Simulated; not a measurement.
# BaLiFe4Se6, PBE: a self-consistent calculation at fixed positions

Program: an electronic-structure code (development build), plane waves with its own PAW datasets. The cell is a crystal's, with a point defect. It was generated, and needn't be a real material.

## Input

Lengths are in Å, energies in eV and positions fractional. Keys for the starting density, mixing and convergence are left out.

```yaml
crystal:
  lattice:
    - [4.443993, 5.596395, 0.039041]
    - [4.493951, -5.635508, -0.12672]
    - [0.052766, -0.078101, -5.287788]
  symmetry: { detect: false, time_reversal: true }
  atoms:
    - { symbol: Ba, position: [0.714749, 0.304282, 0.76851] }
    - { symbol: Li, position: [0.281765, 0.687338, 0.253877] }
    - { symbol: Fe, position: [0.84996, 0.836397, 0.951956], spin: 4.0 }
    - { symbol: Fe, position: [0.154884, 0.110322, 0.493922], spin: 4.0 }
    - { symbol: Fe, position: [0.129321, 0.172696, 0.991237], spin: 4.0 }
    - { symbol: Fe, position: [0.826648, 0.844289, 0.492865], spin: 4.0 }
    - { symbol: Se, position: [0.581274, 0.840679, 0.742922] }
    - { symbol: Se, position: [0.439668, 0.180283, 0.263158] }
    - { symbol: Se, position: [0.797305, 0.573721, 0.162458] }
    - { symbol: Se, position: [0.18921, 0.406893, 0.786272] }
    - { symbol: Se, position: [0.139329, 0.886803, 0.731187] }
    - { symbol: Se, position: [0.899514, 0.109302, 0.321039] }
kpoints:
  mp_grid: { grid: [3, 3, 4], shift: [0.0, 0.5, 0.0] }
magnetization:
  spin_polarized: true
scf:
  occupations: { method: methfessel_paxton, width: 0.0124 }
  lower_state_search: standard
hamiltonian:
  pseudopotentials: { kind: paw }
  xc: pbe
basis:
  ecutwfc: 420
```

## Result

- Free energy: -56893.2329 eV per cell, -4741.1027 eV per atom (its zero depends on the PAW datasets)
- Energy extrapolated to zero smearing: -56893.2329 eV per cell
- Valence electrons: 173
- k-points at the start of the run: 19
- Spin: collinear
- Total spin moment of the cell: about 0.8 μB

Electrons near each atom are the smooth valence density's integral over a sphere (radii in Å: Ba 1.40, Li 1.40, Fe 1.40, Se 1.40). The spheres may overlap, only waves up to 11 Å⁻¹ are summed, and the values aren't ionic charges. The spin moments are the program's own, from other spheres that don't overlap.

| Atom | Electrons | Spin moment, μB |
|---|---|---|
| Ba 1 | 7.40 | 0.01 |
| Li 2 | 2.14 | 0.01 |
| Fe 3 | 16.15 | 2.09 |
| Fe 4 | 16.74 | -1.49 |
| Fe 5 | 16.29 | 1.91 |
| Fe 6 | 16.24 | -1.87 |
| Se 7 | 15.27 | -0.01 |
| Se 8 | 15.03 | -0.03 |
| Se 9 | 15.25 | 0.03 |
| Se 10 | 15.51 | 0.03 |
| Se 11 | 15.58 | -0.01 |
| Se 12 | 15.83 | 0.00 |

Long-wave Fourier components of the smooth valence density, as its integral over the cell times exp(-iG·r), in electrons:

| h k l | d, Å | Re | Im |
|---|---|---|---|
| 0 1 0 | 7.021 | 42.1 | -4.97 |
| 1 0 0 | 6.964 | 36.6 | 6.90 |
| 1 -1 0 | 5.614 | 55.1 | -2.74 |
| 0 0 1 | 5.285 | 1.13 | 11.2 |
| 1 1 0 | 4.468 | -24.8 | -4.35 |
| 0 1 1 | 4.293 | -42.2 | 2.58 |
| 1 0 -1 | 4.216 | -16.1 | -0.21 |
| 1 0 1 | 4.204 | 19.9 | 4.83 |
| 0 1 -1 | 4.156 | 2.15 | -1.81 |
| 1 -1 -1 | 3.906 | 19.9 | -1.34 |
| 1 -1 1 | 3.793 | -20.8 | -4.03 |
| 0 2 0 | 3.510 | -16.4 | 4.70 |
| 2 0 0 | 3.482 | -23.6 | -7.01 |
| 1 -2 0 | 3.462 | 23.9 | -0.62 |

This state isn't known to be the ground state.
